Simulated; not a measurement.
# F6AgCr, PBE: a self-consistent calculation at fixed positions

Program: an electronic-structure code (development build), plane waves with its own PAW datasets. The cell is a known structure type with other elements put in, at an estimated volume. It was generated, and needn't be a real material.

## Input

Lengths are in Å, energies in eV and positions fractional. Keys for the starting density, mixing and convergence are left out.

```yaml
crystal:
  lattice:
    - [4.9487032, 0.0, 0.0]
    - [-2.40498025, 4.37825147, 0.0]
    - [0.06543402, -2.61104983, 4.67564972]
  atoms:
    - { symbol: F, position: [0.2508, 0.8537, 0.7367] }
    - { symbol: F, position: [0.7492, 0.1463, 0.2633] }
    - { symbol: F, position: [0.5758, 0.4399, 0.7232] }
    - { symbol: F, position: [0.4242, 0.5601, 0.2768] }
    - { symbol: F, position: [0.8644, 0.1243, 0.7376] }
    - { symbol: F, position: [0.1356, 0.8757, 0.2624] }
    - { symbol: Ag, position: [0.0, 0.0, 0.0] }
    - { symbol: Cr, position: [0.5, 0.0, 0.5] }
kpoints:
  mp_grid: { grid: [4, 5, 4], shift: [0.0, 0.0, 0.5] }
magnetization:
  spin_polarized: false
scf:
  occupations: { method: fermi_dirac }
  lower_state_search: "off"
hamiltonian:
  pseudopotentials: { kind: paw }
  xc: pbe
basis:
  ecutwfc: 420
```

## Result

- Free energy: -15816.3913 eV per cell, -1977.0489 eV per atom (its zero depends on the PAW datasets)
- Energy extrapolated to zero smearing: -15816.2535 eV per cell
- Valence electrons: 75
- k-points at the start of the run: 40
- Spin: not polarised

Electrons near each atom are the smooth valence density's integral over a sphere (radii in Å: F 0.96, Ag 1.40, Cr 1.40). The spheres may overlap, only waves up to 11 Å⁻¹ are summed, and the values aren't ionic charges.

| Atom | Electrons |
|---|---|
| F 1 | 6.72 |
| F 2 | 6.72 |
| F 3 | 6.68 |
| F 4 | 6.68 |
| F 5 | 6.72 |
| F 6 | 6.72 |
| Ag 7 | 18.36 |
| Cr 8 | 14.72 |

Long-wave Fourier components of the smooth valence density, as its integral over the cell times exp(-iG·r), in electrons:

| h k l | d, Å | Re | Im |
|---|---|---|---|
| 0 0 1 | 4.676 | 0.17 | 0.00 |
| 1 0 0 | 4.201 | 1.26 | 0.00 |
| 1 -1 0 | 4.107 | 1.67 | 0.00 |
| 0 1 -1 | 4.096 | 1.41 | 0.00 |
| 0 1 0 | 3.823 | 29.3 | 0.00 |
| 1 -1 1 | 3.633 | 27.8 | 0.00 |
| 1 0 -1 | 3.602 | 27.6 | 0.00 |
| 1 0 1 | 2.798 | 19.5 | 0.00 |
| 1 -1 -1 | 2.729 | 16.3 | 0.00 |
| 0 1 -2 | 2.651 | 16.6 | 0.00 |
| 1 1 -1 | 2.526 | 9.79 | 0.00 |
| 1 -2 1 | 2.494 | 2.73 | 0.00 |
| 2 -1 0 | 2.473 | 3.09 | 0.00 |
| 0 1 1 | 2.434 | 5.77 | 0.00 |

This state isn't known to be the ground state.
